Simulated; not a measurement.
# CsGaF6, RPBE: a self-consistent calculation at fixed positions

Program: an electronic-structure code (development build), plane waves with its own PAW datasets. The cell is a known structure type with other elements put in, then strained and with its atoms displaced. It was generated, and needn't be a real material.

## Input

Lengths are in Å, energies in eV and positions fractional. Keys for the starting density, mixing and convergence are left out.

```yaml
crystal:
  lattice:
    - [3.749163, 2.101103, 2.637597]
    - [-3.838544, 2.323894, 2.58127]
    - [0.148252, -4.591318, 2.747247]
  atoms:
    - { symbol: Cs, position: [0.500897, 0.517382, 0.495767] }
    - { symbol: Ga, position: [0.991844, 0.029709, 0.000427] }
    - { symbol: F, position: [0.223128, 0.297764, 0.928136] }
    - { symbol: F, position: [0.921779, 0.22498, 0.316779] }
    - { symbol: F, position: [0.292819, 0.891901, 0.203156] }
    - { symbol: F, position: [0.818597, 0.736982, 0.071004] }
    - { symbol: F, position: [0.049361, 0.809262, 0.752298] }
    - { symbol: F, position: [0.722763, 0.100615, 0.806122] }
kpoints:
  mp_grid: { grid: [4, 4, 4], shift: [0.0, 0.0, 0.5] }
magnetization:
  spin_polarized: false
scf:
  occupations: { method: fermi_dirac, width: 0.0121 }
  lower_state_search: "off"
hamiltonian:
  pseudopotentials: { kind: paw }
  xc: rpbe
basis:
  ecutwfc: 420
```

## Result

- Free energy: -14328.7044 eV per cell, -1791.0880 eV per atom (its zero depends on the PAW datasets)
- Energy extrapolated to zero smearing: -14328.6961 eV per cell
- Valence electrons: 64
- k-points at the start of the run: 32
- Spin: not polarised

Electrons near each atom are the smooth valence density's integral over a sphere (radii in Å: Cs 1.40, Ga 1.40, F 0.96). The spheres may overlap, only waves up to 11 Å⁻¹ are summed, and the values aren't ionic charges.

| Atom | Electrons |
|---|---|
| Cs 1 | 6.70 |
| Ga 2 | 14.52 |
| F 3 | 6.63 |
| F 4 | 6.61 |
| F 5 | 6.54 |
| F 6 | 6.63 |
| F 7 | 6.71 |
| F 8 | 6.67 |

Long-wave Fourier components of the smooth valence density, as its integral over the cell times exp(-iG·r), in electrons:

| h k l | d, Å | Re | Im |
|---|---|---|---|
| 0 0 1 | 5.273 | 18.2 | 0.30 |
| 0 1 0 | 5.084 | 16.0 | -1.29 |
| 1 0 0 | 4.997 | 17.8 | 1.30 |
| 0 1 -1 | 3.988 | 14.1 | -0.72 |
| 1 0 -1 | 3.792 | 16.3 | -1.65 |
| 1 -1 0 | 3.789 | 13.7 | 2.96 |
| 1 0 1 | 3.482 | 12.0 | 0.11 |
| 0 1 1 | 3.401 | 14.6 | 1.22 |
| 1 1 0 | 3.375 | 13.9 | 0.80 |
| 1 -1 1 | 3.157 | 13.9 | 2.34 |
| 1 1 -1 | 3.079 | 13.7 | 3.22 |
| 1 -1 -1 | 3.002 | 11.1 | -2.66 |
| 1 1 1 | 2.654 | -18.3 | 3.58 |
| 0 0 2 | 2.636 | 0.46 | 4.52 |

This state isn't known to be the ground state.
